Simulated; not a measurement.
# HgCON3, r2SCAN: a self-consistent calculation at fixed positions

Program: an electronic-structure code (development build), plane waves with its own PAW datasets. The system is an isolated atom, molecule or cluster in a periodic box.

## Input

Lengths are in Å, energies in eV and positions fractional. Keys for the starting density, mixing and convergence are left out.

```yaml
crystal:
  lattice:
    - [11.605847, 0.0, 0.0]
    - [0.0, 11.605847, 0.0]
    - [0.0, 0.0, 11.605847]
  atoms:
    - { symbol: Hg, position: [0.5, 0.5, 0.5], spin: 0.1667 }
    - { symbol: C, position: [0.595574347, 0.595574347, 0.595574347], spin: 0.1667 }
    - { symbol: O, position: [0.652782822, 0.652782822, 0.652782822], spin: 0.1667 }
    - { symbol: "N", position: [0.589590927, 0.410409073, 0.410409073], spin: 0.1667 }
    - { symbol: "N", position: [0.410409073, 0.589590927, 0.410409073], spin: 0.1667 }
    - { symbol: "N", position: [0.410409073, 0.410409073, 0.589590927], spin: 0.1667 }
kpoints:
  mp_grid: { grid: [1, 1, 1], shift: [0.0, 0.0, 0.0] }
magnetization:
  spin_polarized: true
scf:
  occupations: { method: fermi_dirac, width: 0.01 }
hamiltonian:
  pseudopotentials: { kind: paw }
  xc: r2scan
basis:
  ecutwfc: 500
```

## Result

- Free energy: -15782.4193 eV per cell, -2630.4032 eV per atom (its zero depends on the PAW datasets)
- Energy extrapolated to zero smearing: -15782.4193 eV per cell
- Valence electrons: 45
- k-points at the start of the run: 1 (the crystal's symmetry wasn't imposed)
- Spin: collinear
- Total spin moment of the cell: about 1.0 μB

Electrons near each atom are the smooth valence density's integral over a sphere (radii in Å: Hg 1.40, C 1.06, O 0.95, N 1.02). The spheres may overlap, only waves up to 11 Å⁻¹ are summed, and the values aren't ionic charges. The spin moments are the program's own, from other spheres that don't overlap.

| Atom | Electrons | Spin moment, μB |
|---|---|---|
| Hg 1 | 20.21 | 0.05 |
| C 2 | 4.92 | 0.01 |
| O 3 | 5.96 | -0.02 |
| N 4 | 4.61 | 1.05 |
| N 5 | 4.61 | 1.05 |
| N 6 | 4.58 | -1.38 |

Long-wave Fourier components of the smooth valence density, as its integral over the cell times exp(-iG·r), in electrons:

| h k l | d, Å | Re | Im |
|---|---|---|---|
| 0 0 1 | 11.606 | -38.0 | 4.19 |
| 0 1 0 | 11.606 | -38.0 | 4.26 |
| 1 0 0 | 11.606 | -38.0 | 4.26 |
| 0 1 1 | 8.207 | 29.3 | -4.31 |
| 0 1 -1 | 8.207 | 36.5 | -0.05 |
| 1 0 1 | 8.207 | 29.3 | -4.31 |
| 1 0 -1 | 8.207 | 36.5 | -0.05 |
| 1 1 0 | 8.207 | 29.4 | -4.36 |
| 1 -1 0 | 8.207 | 36.5 | 0.00 |
| 1 1 1 | 6.701 | -23.4 | -2.82 |
| 1 1 -1 | 6.701 | -31.1 | 7.01 |
| 1 -1 1 | 6.701 | -31.0 | 6.93 |
| 1 -1 -1 | 6.701 | -31.0 | -6.93 |
| 0 0 2 | 5.803 | 22.2 | -4.07 |

This state isn't known to be the ground state.
